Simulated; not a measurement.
# PbBGa3, PBE: a self-consistent calculation at fixed positions

Program: an electronic-structure code (development build), plane waves with its own PAW datasets. The cell is a known structure type with other elements put in, at an estimated volume. It was generated, and needn't be a real material.

## Input

Lengths are in Å, energies in eV and positions fractional. Keys for the starting density, mixing and convergence are left out.

```yaml
crystal:
  lattice:
    - [4.517989, 0.0, 0.0]
    - [0.0, 4.517989, 0.0]
    - [0.0, 0.0, 4.517989]
  atoms:
    - { symbol: Pb, position: [0.0, 0.0, 0.0] }
    - { symbol: B, position: [0.5, 0.5, 0.5] }
    - { symbol: Ga, position: [0.0, 0.5, 0.5] }
    - { symbol: Ga, position: [0.5, 0.0, 0.5] }
    - { symbol: Ga, position: [0.5, 0.5, 0.0] }
kpoints:
  mp_grid: { grid: [4, 4, 4], shift: [0.0, 0.0, 0.0] }
magnetization:
  spin_polarized: false
scf:
  occupations: { method: gaussian, width: 0.111 }
  lower_state_search: "off"
hamiltonian:
  pseudopotentials: { kind: paw }
  xc: pbe
basis:
  ecutwfc: 420
```

## Result

- Free energy: -23408.9498 eV per cell, -4681.7900 eV per atom (its zero depends on the PAW datasets)
- Energy extrapolated to zero smearing: -23408.9261 eV per cell
- Valence electrons: 56
- k-points at the start of the run: 10
- Spin: not polarised

Electrons near each atom are the smooth valence density's integral over a sphere (radii in Å: Pb 1.40, B 1.15, Ga 1.40). The spheres may overlap, only waves up to 11 Å⁻¹ are summed, and the values aren't ionic charges.

| Atom | Electrons |
|---|---|
| Pb 1 | 12.10 |
| B 2 | 2.77 |
| Ga 3 | 11.98 |
| Ga 4 | 11.98 |
| Ga 5 | 11.98 |

Long-wave Fourier components of the smooth valence density, as its integral over the cell times exp(-iG·r), in electrons:

| h k l | d, Å | Re | Im |
|---|---|---|---|
| 0 0 1 | 4.518 | -2.58 | 0.00 |
| 0 1 0 | 4.518 | -2.58 | 0.00 |
| 1 0 0 | 4.518 | -2.58 | 0.00 |
| 0 1 1 | 3.195 | 0.13 | 0.00 |
| 0 1 -1 | 3.195 | 0.13 | 0.00 |
| 1 0 1 | 3.195 | 0.13 | 0.00 |
| 1 0 -1 | 3.195 | 0.13 | 0.00 |
| 1 1 0 | 3.195 | 0.13 | 0.00 |
| 1 -1 0 | 3.195 | 0.13 | 0.00 |
| 1 1 1 | 2.608 | 30.3 | 0.00 |
| 1 1 -1 | 2.608 | 30.3 | 0.00 |
| 1 -1 1 | 2.608 | 30.3 | 0.00 |
| 1 -1 -1 | 2.608 | 30.3 | 0.00 |
| 0 0 2 | 2.259 | 28.6 | 0.00 |

This state isn't known to be the ground state.
